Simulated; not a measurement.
# KBaSiH, PBE with spin-orbit coupling: a self-consistent calculation at fixed positions

Program: an electronic-structure code (development build), plane waves with its own PAW datasets. The cell is a known structure type with other elements put in, then strained and with its atoms displaced. It was generated, and needn't be a real material.

## Input

Lengths are in Å, energies in eV and positions fractional. Keys for the starting density, mixing and convergence are left out.

```yaml
crystal:
  lattice:
    - [2.311128, 4.004112, 0.003487]
    - [-2.228363, 3.956328, 0.022235]
    - [-0.022447, 0.01778, 5.459381]
  atoms:
    - { symbol: K, position: [0.330637, 0.326364, 0.449026] }
    - { symbol: Ba, position: [0.002693, 0.999708, 0.001453] }
    - { symbol: Si, position: [0.669234, 0.668069, 0.53635] }
    - { symbol: H, position: [0.666656, 0.660982, 0.87403] }
kpoints:
  mp_grid: { grid: [5, 5, 4], shift: [0.0, 0.0, 0.0] }
magnetization:
  noncollinear: true
  spin_orbit: true
scf:
  occupations: { method: fermi_dirac }
hamiltonian:
  pseudopotentials: { kind: paw_fr }
  xc: pbe
basis:
  ecutwfc: 420
```

## Result

- Free energy: -8141.5014 eV per cell, -2035.3753 eV per atom (its zero depends on the PAW datasets)
- Energy extrapolated to zero smearing: -8141.4451 eV per cell
- Valence electrons: 24
- k-points at the start of the run: 51
- Spin: spinor wavefunctions, with every site's spin moment under 0.01 μB

Electrons near each atom are the smooth valence density's integral over a sphere (radii in Å: K 1.40, Ba 1.40, Si 1.40, H 0.66). The spheres may overlap, only waves up to 11 Å⁻¹ are summed, and the values aren't ionic charges.

| Atom | Electrons |
|---|---|
| K 1 | 8.12 |
| Ba 2 | 7.38 |
| Si 3 | 3.19 |
| H 4 | 0.61 |

Long-wave Fourier components of the smooth valence density, as its integral over the cell times exp(-iG·r), in electrons:

| h k l | d, Å | Re | Im |
|---|---|---|---|
| 0 0 1 | 5.459 | -2.36 | -0.99 |
| 1 1 0 | 3.979 | 0.38 | 2.56 |
| 1 0 0 | 3.979 | 0.83 | -2.94 |
| 0 1 0 | 3.908 | 0.89 | -2.93 |
| 1 1 1 | 3.226 | 9.14 | -3.21 |
| 1 0 -1 | 3.221 | 8.79 | 3.36 |
| 1 0 1 | 3.209 | 4.46 | 4.17 |
| 1 1 -1 | 3.206 | 4.91 | -4.24 |
| 0 1 1 | 3.193 | 4.29 | 4.23 |
| 0 1 -1 | 3.162 | 8.44 | 3.52 |
| 0 0 2 | 2.730 | 7.30 | 3.04 |
| 2 1 0 | 2.312 | 6.28 | 0.24 |
| 1 2 0 | 2.270 | 6.03 | 0.38 |
| 1 -1 0 | 2.269 | 6.05 | -0.14 |

This state isn't known to be the ground state.
